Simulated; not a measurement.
# Ca8In4, a composed functional: a self-consistent calculation at fixed positions

Program: an electronic-structure code (development build), plane waves with its own PAW datasets. The cell is strained, with displaced atoms. It was generated, and needn't be a real material.

## Input

Lengths are in Å, energies in eV and positions fractional. Keys for the starting density, mixing and convergence are left out.

```yaml
crystal:
  lattice:
    - [7.565059, 0.041774, 0.073056]
    - [0.030842, 5.368419, 0.00918]
    - [0.10032, 0.017074, 10.138222]
  atoms:
    - { symbol: Ca, position: [0.023089, 0.254433, 0.708457] }
    - { symbol: Ca, position: [0.475729, 0.766041, 0.138155] }
    - { symbol: Ca, position: [0.530474, 0.219725, 0.782464] }
    - { symbol: Ca, position: [0.955349, 0.677596, 0.302648] }
    - { symbol: In, position: [0.19158, 0.191443, 0.412502] }
    - { symbol: In, position: [0.287822, 0.744139, 0.9156] }
    - { symbol: In, position: [0.718605, 0.265365, 0.101273] }
    - { symbol: In, position: [0.813107, 0.74117, 0.614925] }
    - { symbol: Ca, position: [0.182701, 0.215602, 0.06526] }
    - { symbol: Ca, position: [0.319351, 0.766625, 0.578311] }
    - { symbol: Ca, position: [0.704491, 0.278145, 0.459653] }
    - { symbol: Ca, position: [0.797707, 0.728879, 0.950142] }
kpoints:
  mp_grid: { grid: [3, 4, 2], shift: [0.5, 0.0, 0.0] }
magnetization:
  spin_polarized: false
scf:
  occupations: { method: fermi_dirac }
  lower_state_search: "off"
hamiltonian:
  pseudopotentials: { kind: paw }
  xc: { exchange: r2scan, correlation: pbesol }
basis:
  ecutwfc: 500
```

## Result

- Free energy: -37086.6316 eV per cell, -3090.5526 eV per atom (its zero depends on the PAW datasets)
- Energy extrapolated to zero smearing: -37086.4982 eV per cell
- Valence electrons: 132
- k-points at the start of the run: 14
- Spin: not polarised

Electrons near each atom are the smooth valence density's integral over a sphere (radii in Å: Ca 1.40, In 1.40). The spheres may overlap, only waves up to 11 Å⁻¹ are summed, and the values aren't ionic charges.

| Atom | Electrons |
|---|---|
| Ca 1 | 8.35 |
| Ca 2 | 8.47 |
| Ca 3 | 8.32 |
| Ca 4 | 8.32 |
| In 5 | 11.43 |
| In 6 | 11.56 |
| In 7 | 11.49 |
| In 8 | 11.49 |
| Ca 9 | 8.36 |
| Ca 10 | 8.34 |
| Ca 11 | 8.36 |
| Ca 12 | 8.40 |

Long-wave Fourier components of the smooth valence density, as its integral over the cell times exp(-iG·r), in electrons:

| h k l | d, Å | Re | Im |
|---|---|---|---|
| 0 0 1 | 10.137 | 3.49 | 4.06 |
| 1 0 0 | 7.564 | 3.56 | 2.36 |
| 1 0 1 | 6.120 | -11.1 | -3.05 |
| 1 0 -1 | 6.006 | -12.4 | 1.42 |
| 0 1 0 | 5.368 | 0.55 | 0.27 |
| 0 0 2 | 5.068 | 16.0 | -9.50 |
| 0 1 1 | 4.750 | -8.17 | 6.67 |
| 0 1 -1 | 4.738 | 6.40 | 3.59 |
| 1 1 0 | 4.401 | -2.40 | -12.1 |
| 1 -1 0 | 4.355 | -4.79 | -6.61 |
| 1 0 2 | 4.249 | 10.9 | 1.50 |
| 1 0 -2 | 4.173 | -17.2 | -7.61 |
| 1 1 1 | 4.058 | 2.57 | -0.10 |
| 1 1 -1 | 4.016 | 11.9 | -2.00 |

This state isn't known to be the ground state.
